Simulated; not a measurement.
# Ga2Mo6, a composed functional: a self-consistent calculation at fixed positions

Program: an electronic-structure code (development build), plane waves with its own PAW datasets. The cell matches entry 4003990 of the Crystallography Open Database, at 1.016 times its volume per atom.

## Input

Lengths are in Å, energies in eV and positions fractional. Keys for the starting density, mixing and convergence are left out.

```yaml
crystal:
  lattice:
    - [4.97119253, 0.0, 0.0]
    - [0.0, 4.97119253, 0.0]
    - [0.0, 0.0, 4.97119253]
  atoms:
    - { symbol: Ga, position: [0.0, 0.0, 0.0] }
    - { symbol: Ga, position: [0.5, 0.5, 0.5] }
    - { symbol: Mo, position: [0.25, 0.0, 0.5] }
    - { symbol: Mo, position: [0.5, 0.75, 0.0] }
    - { symbol: Mo, position: [0.75, 0.0, 0.5] }
    - { symbol: Mo, position: [0.5, 0.25, 0.0] }
    - { symbol: Mo, position: [0.0, 0.5, 0.75] }
    - { symbol: Mo, position: [0.0, 0.5, 0.25] }
kpoints:
  mp_grid: { grid: [4, 4, 4], shift: [0.5, 0.5, 0.5] }
magnetization:
  spin_polarized: false
scf:
  occupations: { method: fermi_dirac, width: 0.1322 }
  lower_state_search: "off"
hamiltonian:
  pseudopotentials: { kind: paw }
  xc: { exchange: b88, correlation: lda }
basis:
  ecutwfc: 420
```

## Result

- Free energy: -37762.1601 eV per cell, -4720.2700 eV per atom (its zero depends on the PAW datasets)
- Energy extrapolated to zero smearing: -37762.0692 eV per cell
- Valence electrons: 110
- k-points at the start of the run: 4
- Spin: not polarised

Electrons near each atom are the smooth valence density's integral over a sphere (radii in Å: Ga 1.40, Mo 1.40). The spheres may overlap, only waves up to 11 Å⁻¹ are summed, and the values aren't ionic charges.

| Atom | Electrons |
|---|---|
| Ga 1 | 12.56 |
| Ga 2 | 12.56 |
| Mo 3 | 12.88 |
| Mo 4 | 12.88 |
| Mo 5 | 12.88 |
| Mo 6 | 12.88 |
| Mo 7 | 12.88 |
| Mo 8 | 12.88 |

Long-wave Fourier components of the smooth valence density, as its integral over the cell times exp(-iG·r), in electrons:

| h k l | d, Å | Re | Im |
|---|---|---|---|
| 0 1 1 | 3.515 | 1.77 | 0.00 |
| 0 1 -1 | 3.515 | 1.77 | 0.00 |
| 1 0 1 | 3.515 | 1.77 | 0.00 |
| 1 0 -1 | 3.515 | 1.77 | 0.00 |
| 1 1 0 | 3.515 | 1.77 | 0.00 |
| 1 -1 0 | 3.515 | 1.77 | 0.00 |
| 0 0 2 | 2.486 | 28.7 | 0.00 |
| 0 2 0 | 2.486 | 28.7 | 0.00 |
| 2 0 0 | 2.486 | 28.7 | 0.00 |
| 0 1 2 | 2.223 | 20.8 | 0.00 |
| 0 1 -2 | 2.223 | 20.8 | 0.00 |
| 0 2 1 | 2.223 | -20.8 | 0.00 |
| 0 2 -1 | 2.223 | -20.8 | 0.00 |
| 1 0 2 | 2.223 | -20.8 | 0.00 |

This state isn't known to be the ground state.
